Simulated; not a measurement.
# Pd3Nb, PBE: a self-consistent calculation at fixed positions

Program: an electronic-structure code (development build), plane waves with its own PAW datasets. The cell is a known structure type with other elements put in, then strained and with its atoms displaced. It was generated, and needn't be a real material.

## Input

Lengths are in Å, energies in eV and positions fractional. Keys for the starting density, mixing and convergence are left out.

```yaml
crystal:
  lattice:
    - [4.046609, 0.02288, -0.018022]
    - [0.02288, 3.806749, -0.165928]
    - [-0.018022, -0.165928, 4.117922]
  atoms:
    - { symbol: Pd, position: [0.010172, 0.508057, 0.526451] }
    - { symbol: Pd, position: [0.543527, 0.034497, 0.509895] }
    - { symbol: Pd, position: [0.461684, 0.511251, 0.026026] }
    - { symbol: Nb, position: [0.007537, 0.023646, 0.026375] }
kpoints:
  mp_grid: { grid: [5, 5, 5], shift: [0.0, 0.0, 0.5] }
magnetization:
  spin_polarized: false
scf:
  occupations: { method: fermi_dirac }
  lower_state_search: "off"
hamiltonian:
  pseudopotentials: { kind: paw }
  xc: pbe
basis:
  ecutwfc: 420
```

## Result

- Free energy: -25471.7184 eV per cell, -6367.9296 eV per atom (its zero depends on the PAW datasets)
- Energy extrapolated to zero smearing: -25471.6337 eV per cell
- Valence electrons: 67
- k-points at the start of the run: 63
- Spin: not polarised

Electrons near each atom are the smooth valence density's integral over a sphere (radii in Å: Pd 1.40, Nb 1.40). The spheres may overlap, only waves up to 11 Å⁻¹ are summed, and the values aren't ionic charges.

| Atom | Electrons |
|---|---|
| Pd 1 | 17.45 |
| Pd 2 | 17.43 |
| Pd 3 | 17.46 |
| Nb 4 | 11.27 |

Long-wave Fourier components of the smooth valence density, as its integral over the cell times exp(-iG·r), in electrons:

| h k l | d, Å | Re | Im |
|---|---|---|---|
| 0 0 1 | 4.107 | -5.35 | -0.55 |
| 1 0 0 | 4.046 | -4.35 | -0.87 |
| 0 1 0 | 3.797 | -5.57 | -2.52 |
| 0 1 -1 | 2.912 | -4.76 | 2.12 |
| 1 0 -1 | 2.894 | -4.15 | -7.25 |
| 1 0 1 | 2.871 | -5.26 | -3.40 |
| 1 1 0 | 2.784 | -3.68 | 7.05 |
| 1 -1 0 | 2.753 | -5.28 | 4.72 |
| 0 1 1 | 2.678 | -4.52 | 1.25 |
| 1 1 -1 | 2.380 | 31.4 | -0.48 |
| 1 -1 1 | 2.348 | 31.9 | -1.68 |
| 1 1 1 | 2.236 | 28.4 | -8.41 |
| 1 -1 -1 | 2.231 | 29.0 | 6.45 |
| 0 0 2 | 2.053 | 25.8 | -7.17 |

This state isn't known to be the ground state.
